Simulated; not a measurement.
# P2K3AgBe, r2SCAN: a self-consistent calculation at fixed positions

Program: an electronic-structure code (development build), plane waves with its own PAW datasets. The cell is a crystal's, with a point defect. It was generated, and needn't be a real material.

## Input

Lengths are in Å, energies in eV and positions fractional. Keys for the starting density, mixing and convergence are left out.

```yaml
crystal:
  lattice:
    - [5.395073, 0.146524, 0.042344]
    - [-2.570644, 4.576217, -0.016363]
    - [-0.021115, -3.091325, 7.97008]
  atoms:
    - { symbol: P, position: [0.08849, 0.168908, 0.23948] }
    - { symbol: P, position: [0.922266, 0.838311, 0.764275] }
    - { symbol: K, position: [0.364851, 0.742813, 0.128398] }
    - { symbol: K, position: [0.612563, 0.223729, 0.867198] }
    - { symbol: K, position: [0.216793, 0.433614, 0.635438] }
    - { symbol: Ag, position: [0.782462, 0.577753, 0.367822] }
    - { symbol: Be, position: [0.988572, 0.994287, 0.000634] }
kpoints:
  mp_grid: { grid: [4, 4, 3], shift: [0.0, 0.5, 0.5] }
magnetization:
  spin_polarized: false
scf:
  occupations: { method: gaussian, width: 0.0162 }
  lower_state_search: "off"
hamiltonian:
  pseudopotentials: { kind: paw }
  xc: r2scan
basis:
  ecutwfc: 500
```

## Result

- Free energy: -13844.3151 eV per cell, -1977.7593 eV per atom (its zero depends on the PAW datasets)
- Energy extrapolated to zero smearing: -13844.3151 eV per cell
- Valence electrons: 58
- k-points at the start of the run: 24
- Spin: not polarised

Electrons near each atom are the smooth valence density's integral over a sphere (radii in Å: P 1.39, K 1.40, Ag 1.40, Be 1.31). The spheres may overlap, only waves up to 11 Å⁻¹ are summed, and the values aren't ionic charges.

| Atom | Electrons |
|---|---|
| P 1 | 4.44 |
| P 2 | 4.56 |
| K 3 | 7.86 |
| K 4 | 7.87 |
| K 5 | 7.86 |
| Ag 6 | 17.79 |
| Be 7 | 2.46 |

Long-wave Fourier components of the smooth valence density, as its integral over the cell times exp(-iG·r), in electrons:

| h k l | d, Å | Re | Im |
|---|---|---|---|
| 0 0 1 | 7.973 | -3.99 | -6.96 |
| 1 0 0 | 4.696 | 2.44 | 8.17 |
| 0 1 -1 | 4.558 | 4.18 | -9.75 |
| 1 -1 0 | 4.464 | 3.03 | -8.24 |
| 1 0 -1 | 4.412 | -13.8 | -4.76 |
| 0 1 0 | 4.331 | -14.4 | 4.68 |
| 1 -1 1 | 4.274 | -14.9 | 3.59 |
| 0 0 2 | 3.986 | -8.11 | 8.88 |
| 1 0 1 | 3.758 | -1.27 | -7.69 |
| 0 1 -2 | 3.665 | -1.88 | 5.95 |
| 1 -1 -1 | 3.602 | -2.05 | 7.94 |
| 1 0 -2 | 3.355 | 23.8 | -1.74 |
| 0 1 1 | 3.334 | 23.3 | 3.45 |
| 1 -1 2 | 3.320 | 23.0 | 3.28 |

This state isn't known to be the ground state.
